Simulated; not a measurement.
# Si4Co2Tb2, r2SCAN: a self-consistent calculation at fixed positions

Program: an electronic-structure code (development build), plane waves with its own PAW datasets. The cell is strained, with displaced atoms. It was generated, and needn't be a real material.

## Input

Lengths are in Å, energies in eV and positions fractional. Keys for the starting density, mixing and convergence are left out.

```yaml
crystal:
  lattice:
    - [4.041131, 0.025969, -0.038291]
    - [1.968081, -8.035591, -0.009782]
    - [0.037702, 0.004562, -3.934045]
  atoms:
    - { symbol: Si, position: [0.75089, 0.496906, 0.737727] }
    - { symbol: Si, position: [0.245415, 0.50164, 0.244303] }
    - { symbol: Co, position: [0.342523, 0.359976, 0.76277] }
    - { symbol: Co, position: [0.669144, 0.655873, 0.251988] }
    - { symbol: Tb, position: [0.084371, 0.793863, 0.758302] }
    - { symbol: Tb, position: [0.88743, 0.204672, 0.227704] }
    - { symbol: Si, position: [0.440656, 0.109822, 0.763833] }
    - { symbol: Si, position: [0.548286, 0.882252, 0.227648] }
kpoints:
  mp_grid: { grid: [5, 3, 5], shift: [0.0, 0.0, 0.5] }
magnetization:
  spin_polarized: false
scf:
  occupations: { method: gaussian, width: 0.0119 }
  lower_state_search: standard
hamiltonian:
  pseudopotentials: { kind: paw }
  xc: r2scan
basis:
  ecutwfc: 500
```

## Result

- Free energy: -32725.6348 eV per cell, -4090.7044 eV per atom (its zero depends on the PAW datasets)
- Energy extrapolated to zero smearing: -32725.6343 eV per cell
- Valence electrons: 88
- k-points at the start of the run: 38
- Spin: not polarised

Electrons near each atom are the smooth valence density's integral over a sphere (radii in Å: Si 1.40, Co 1.39, Tb 1.40). The spheres may overlap, only waves up to 11 Å⁻¹ are summed, and the values aren't ionic charges.

| Atom | Electrons |
|---|---|
| Si 1 | 3.72 |
| Si 2 | 3.72 |
| Co 3 | 17.60 |
| Co 4 | 17.66 |
| Tb 5 | 16.88 |
| Tb 6 | 16.87 |
| Si 7 | 3.80 |
| Si 8 | 4.40 |

Long-wave Fourier components of the smooth valence density, as its integral over the cell times exp(-iG·r), in electrons:

| h k l | d, Å | Re | Im |
|---|---|---|---|
| 0 1 0 | 8.048 | -11.4 | 1.12 |
| 0 2 0 | 4.024 | -27.5 | 0.67 |
| 0 0 1 | 3.933 | 4.03 | 0.09 |
| 1 0 0 | 3.931 | 4.07 | 2.42 |
| 1 1 0 | 3.907 | 7.26 | 2.73 |
| 0 1 -1 | 3.537 | 1.11 | -0.94 |
| 0 1 1 | 3.531 | -0.20 | -3.10 |
| 1 -1 0 | 3.248 | 16.9 | -0.34 |
| 1 2 0 | 3.208 | 14.8 | -4.51 |
| 0 2 -1 | 2.816 | 31.3 | -1.67 |
| 0 2 1 | 2.810 | -35.1 | 2.95 |
| 1 0 1 | 2.807 | 33.2 | 0.08 |
| 1 1 1 | 2.797 | -33.6 | 1.54 |
| 1 0 -1 | 2.754 | -30.9 | -0.79 |

This state isn't known to be the ground state.
